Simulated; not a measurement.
# Mg3Dy, PBE with spin-orbit coupling: a self-consistent calculation at fixed positions

Program: an electronic-structure code (development build), plane waves with its own PAW datasets. The cell is strained, with displaced atoms. It was generated, and needn't be a real material.

## Input

Lengths are in Å, energies in eV and positions fractional. Keys for the starting density, mixing and convergence are left out.

```yaml
crystal:
  lattice:
    - [0.0332, 3.429926, 3.562821]
    - [3.611404, -0.052299, 3.648319]
    - [3.616505, 3.520525, -0.057399]
  atoms:
    - { symbol: Mg, position: [0.455856, 0.505814, 0.49293] }
    - { symbol: Mg, position: [0.273996, 0.321093, 0.238083] }
    - { symbol: Mg, position: [0.738074, 0.698592, 0.809244] }
    - { symbol: Dy, position: [0.967358, 0.04187, 0.043416], spin: 5, spin_axis: [0.00191, 0.95533, -0.29554] }
kpoints:
  mp_grid: { grid: [5, 4, 4], shift: [0.0, 0.0, 0.5] }
magnetization:
  noncollinear: true
  spin_orbit: true
scf:
  occupations: { method: fermi_dirac }
hamiltonian:
  pseudopotentials: { kind: paw_fr }
  xc: pbe
basis:
  ecutwfc: 420
```

## Result

- Free energy: -16388.3197 eV per cell, -4097.0799 eV per atom (its zero depends on the PAW datasets)
- Energy extrapolated to zero smearing: -16388.2246 eV per cell
- Valence electrons: 50
- k-points at the start of the run: 80
- Spin: spinor wavefunctions
- Total spin moment of the cell: about (-2.4, -3.3, -2.0) μB

Electrons near each atom are the smooth valence density's integral over a sphere (radii in Å: Mg 1.40, Dy 1.40). The spheres may overlap, only waves up to 11 Å⁻¹ are summed, and the values aren't ionic charges. The spin moments are the program's own, under a smooth weight round each atom that overlaps its neighbours', so an atom can show some of a neighbour's spin and they needn't add up to the total.

| Atom | Electrons | Spin moment (x, y, z), μB |
|---|---|---|
| Mg 1 | 9.00 | 0.00, 0.00, 0.00 |
| Mg 2 | 9.09 | 0.00, 0.00, 0.00 |
| Mg 3 | 9.06 | 0.00, 0.00, 0.00 |
| Dy 4 | 17.91 | -2.29, -3.17, -1.85 |

Long-wave Fourier components of the smooth valence density, as its integral over the cell times exp(-iG·r), in electrons:

| h k l | d, Å | Re | Im |
|---|---|---|---|
| 0 0 1 | 4.189 | 10.1 | -5.03 |
| 0 1 0 | 4.180 | 0.48 | -3.32 |
| 1 1 1 | 4.099 | 10.8 | -8.30 |
| 1 0 0 | 4.048 | 5.14 | 0.93 |
| 1 1 0 | 3.632 | 8.19 | 2.37 |
| 0 1 1 | 3.597 | 4.97 | -3.98 |
| 1 0 1 | 3.499 | 6.20 | 4.30 |
| 0 1 -1 | 2.572 | 28.4 | 0.49 |
| 1 2 1 | 2.566 | 25.4 | -7.74 |
| 1 0 -1 | 2.546 | 28.4 | 7.94 |
| 1 1 2 | 2.522 | 27.2 | -9.17 |
| 1 -1 0 | 2.494 | 28.2 | 7.16 |
| 2 1 1 | 2.471 | 27.6 | -1.27 |
| 1 2 0 | 2.208 | 12.5 | -5.81 |

This state isn't known to be the ground state. An open f shell has many self-consistent states, and a run often ends in a higher one.
